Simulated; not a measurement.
# TiCr3N, a composed functional: a self-consistent calculation at fixed positions

Program: an electronic-structure code (development build), plane waves with its own PAW datasets. The cell is a known structure type with other elements put in, at an estimated volume. It was generated, and needn't be a real material.

## Input

Lengths are in Å, energies in eV and positions fractional. Keys for the starting density, mixing and convergence are left out.

```yaml
crystal:
  lattice:
    - [3.77172215, 0.0, 0.0]
    - [0.0, 3.77172215, 0.0]
    - [0.0, 0.0, 3.77172215]
  atoms:
    - { symbol: Ti, position: [0.0, 0.0, 0.0], spin: 1.0 }
    - { symbol: Cr, position: [0.0, 0.5, 0.5], spin: -3.0 }
    - { symbol: Cr, position: [0.5, 0.0, 0.5], spin: 3.0 }
    - { symbol: Cr, position: [0.5, 0.5, 0.0], spin: -3.0 }
    - { symbol: "N", position: [0.5, 0.5, 0.5] }
kpoints:
  mp_grid: { grid: [5, 5, 5], shift: [0, 0, 0] }
magnetization:
  spin_polarized: true
scf:
  occupations: { method: fermi_dirac }
hamiltonian:
  pseudopotentials: { kind: paw }
  xc:
    exchange: hjs_pbesol
    correlation: pbesol
    exx: { coeff: 0.303, omega: 0.212 }
basis:
  ecutwfc: 420
```

## Result

- Free energy: -12936.2121 eV per cell, -2587.2424 eV per atom (its zero depends on the PAW datasets)
- Energy extrapolated to zero smearing: -12936.1875 eV per cell
- Valence electrons: 59
- k-points at the start of the run: 18
- Spin: collinear
- Total spin moment of the cell: about -0.7 μB

Electrons near each atom are the smooth valence density's integral over a sphere (radii in Å: Ti 1.40, Cr 1.40, N 1.02). The spheres may overlap, only waves up to 11 Å⁻¹ are summed, and the values aren't ionic charges. The spin moments are the program's own, from other spheres that don't overlap.

| Atom | Electrons | Spin moment, μB |
|---|---|---|
| Ti 1 | 11.25 | 0.96 |
| Cr 2 | 14.42 | -1.99 |
| Cr 3 | 14.40 | 2.28 |
| Cr 4 | 14.42 | -1.99 |
| N 5 | 5.48 | 0.08 |

Long-wave Fourier components of the smooth valence density, as its integral over the cell times exp(-iG·r), in electrons:

| h k l | d, Å | Re | Im |
|---|---|---|---|
| 0 0 1 | 3.772 | -5.97 | 0.00 |
| 0 1 0 | 3.772 | -6.01 | 0.00 |
| 1 0 0 | 3.772 | -5.97 | 0.00 |
| 0 1 1 | 2.667 | 0.91 | 0.00 |
| 0 1 -1 | 2.667 | 0.91 | 0.00 |
| 1 0 1 | 2.667 | 0.95 | 0.00 |
| 1 0 -1 | 2.667 | 0.95 | 0.00 |
| 1 1 0 | 2.667 | 0.91 | 0.00 |
| 1 -1 0 | 2.667 | 0.91 | 0.00 |
| 1 1 1 | 2.178 | 24.4 | 0.00 |
| 1 1 -1 | 2.178 | 24.4 | 0.00 |
| 1 -1 1 | 2.178 | 24.4 | 0.00 |
| 1 -1 -1 | 2.178 | 24.4 | 0.00 |
| 0 0 2 | 1.886 | 25.0 | 0.00 |

This state isn't known to be the ground state.
